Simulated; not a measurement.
# Pt5Ce, a composed functional: a self-consistent calculation at fixed positions

Program: an electronic-structure code (development build), plane waves with its own PAW datasets. The cell is strained, with displaced atoms. It was generated, and needn't be a real material.

## Input

Lengths are in Å, energies in eV and positions fractional. Keys for the starting density, mixing and convergence are left out.

```yaml
crystal:
  lattice:
    - [5.272701, -0.000463, -0.072323]
    - [-2.636751, 4.54703, -0.0033]
    - [-0.059031, -0.037192, 4.386483]
  atoms:
    - { symbol: Pt, position: [0.500716, 0.000949, 0.507933] }
    - { symbol: Pt, position: [0.487235, 0.492919, 0.492331] }
    - { symbol: Pt, position: [0.006228, 0.514058, 0.494202] }
    - { symbol: Ce, position: [0.003925, 0.004019, 0.992551] }
    - { symbol: Pt, position: [0.320583, 0.659728, 0.992634] }
    - { symbol: Pt, position: [0.669804, 0.348494, 0.000574] }
kpoints:
  mp_grid: { grid: [2, 2, 3], shift: [0, 0, 0] }
magnetization:
  spin_polarized: false
scf:
  occupations: { method: gaussian, width: 0.0374 }
hamiltonian:
  pseudopotentials: { kind: paw }
  xc:
    exchange: pbe
    correlation: pbe
    exx: { coeff: 0.462, omega: 0.333 }
basis:
  ecutwfc: 420
```

## Result

The hybrid ran on the mesh above. Its free energy and density were then corrected to a 4×4×4 mesh, by adding the change that a PBE run showed between the two meshes.

- Free energy: -69221.6483 eV per cell, -11536.9414 eV per atom (its zero depends on the PAW datasets)
- Valence electrons: 102
- k-points at the start of the run: 8
- Spin: not polarised

Electrons near each atom are the smooth valence density's integral over a sphere (radii in Å: Pt 1.40, Ce 1.40). The spheres may overlap, only waves up to 11 Å⁻¹ are summed, and the values aren't ionic charges.

| Atom | Electrons |
|---|---|
| Pt 1 | 17.30 |
| Pt 2 | 17.32 |
| Pt 3 | 17.33 |
| Ce 4 | 9.06 |
| Pt 5 | 17.29 |
| Pt 6 | 17.26 |

Long-wave Fourier components of the smooth valence density, as its integral over the cell times exp(-iG·r), in electrons:

| h k l | d, Å | Re | Im |
|---|---|---|---|
| 1 -1 0 | 4.561 | -20.7 | -1.00 |
| 1 0 0 | 4.559 | -20.0 | -2.23 |
| 0 1 0 | 4.546 | -22.9 | 0.76 |
| 0 0 1 | 4.385 | -6.78 | 0.45 |
| 1 0 -1 | 3.212 | 5.39 | 1.32 |
| 1 -1 -1 | 3.185 | 5.68 | 0.28 |
| 0 1 -1 | 3.183 | 3.80 | -1.74 |
| 1 -1 1 | 3.138 | 4.58 | -1.20 |
| 0 1 1 | 3.129 | 2.77 | 1.25 |
| 1 0 1 | 3.111 | 6.02 | 0.46 |
| 2 -1 0 | 2.636 | 12.6 | 0.33 |
| 1 -2 0 | 2.628 | 12.3 | 2.94 |
| 1 1 0 | 2.627 | 12.4 | 2.40 |
| 2 -1 -1 | 2.287 | 26.0 | 0.82 |

This state isn't known to be the ground state.
